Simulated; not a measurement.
# Sb2Co2Ni, r2SCAN: a self-consistent calculation at fixed positions

Program: an electronic-structure code (development build), plane waves with its own PAW datasets. The cell is a crystal's, with a point defect. It was generated, and needn't be a real material.

## Input

Lengths are in Å, energies in eV and positions fractional. Keys for the starting density, mixing and convergence are left out.

```yaml
crystal:
  lattice:
    - [4.051962, -0.017146, -0.010699]
    - [-2.04083, 3.529133, 0.011731]
    - [-0.014188, 0.009773, 5.39778]
  atoms:
    - { symbol: Sb, position: [0.391891, 0.650708, 0.245923] }
    - { symbol: Sb, position: [0.700943, 0.310564, 0.752402] }
    - { symbol: Co, position: [0.01169, 0.977202, 0.025616] }
    - { symbol: Co, position: [0.96024, 0.993437, 0.459209] }
    - { symbol: Ni, position: [0.276327, 0.725606, 0.744854] }
kpoints:
  mp_grid: { grid: [5, 5, 4], shift: [0.0, 0.5, 0.0] }
magnetization:
  spin_polarized: false
scf:
  occupations: { method: cold, width: 0.0684 }
  lower_state_search: "off"
hamiltonian:
  pseudopotentials: { kind: paw }
  xc: r2scan
basis:
  ecutwfc: 500
```

## Result

- Free energy: -29103.4358 eV per cell, -5820.6872 eV per atom (its zero depends on the PAW datasets)
- Energy extrapolated to zero smearing: -29103.4352 eV per cell
- Valence electrons: 82
- k-points at the start of the run: 51
- Spin: not polarised

Electrons near each atom are the smooth valence density's integral over a sphere (radii in Å: Sb 1.40, Co 1.39, Ni 1.38). The spheres may overlap, only waves up to 11 Å⁻¹ are summed, and the values aren't ionic charges.

| Atom | Electrons |
|---|---|
| Sb 1 | 13.33 |
| Sb 2 | 13.71 |
| Co 3 | 16.89 |
| Co 4 | 16.95 |
| Ni 5 | 18.61 |

Long-wave Fourier components of the smooth valence density, as its integral over the cell times exp(-iG·r), in electrons:

| h k l | d, Å | Re | Im |
|---|---|---|---|
| 0 0 1 | 5.398 | 0.27 | 9.98 |
| 1 -1 0 | 3.525 | 4.39 | 8.10 |
| 0 1 0 | 3.520 | 15.3 | 15.8 |
| 1 0 0 | 3.499 | 13.6 | -8.78 |
| 1 -1 -1 | 2.960 | -9.79 | 19.1 |
| 0 1 1 | 2.954 | 2.20 | -4.50 |
| 0 1 -1 | 2.944 | -2.16 | 6.29 |
| 1 -1 1 | 2.943 | 10.8 | -29.5 |
| 1 0 -1 | 2.940 | 0.17 | -0.34 |
| 1 0 1 | 2.933 | 0.76 | -6.71 |
| 0 0 2 | 2.699 | -7.41 | 1.09 |
| 1 -1 -2 | 2.149 | 35.1 | -8.25 |
| 0 1 2 | 2.146 | 27.5 | -6.41 |
| 1 0 -2 | 2.140 | 29.4 | 8.45 |

This state isn't known to be the ground state.
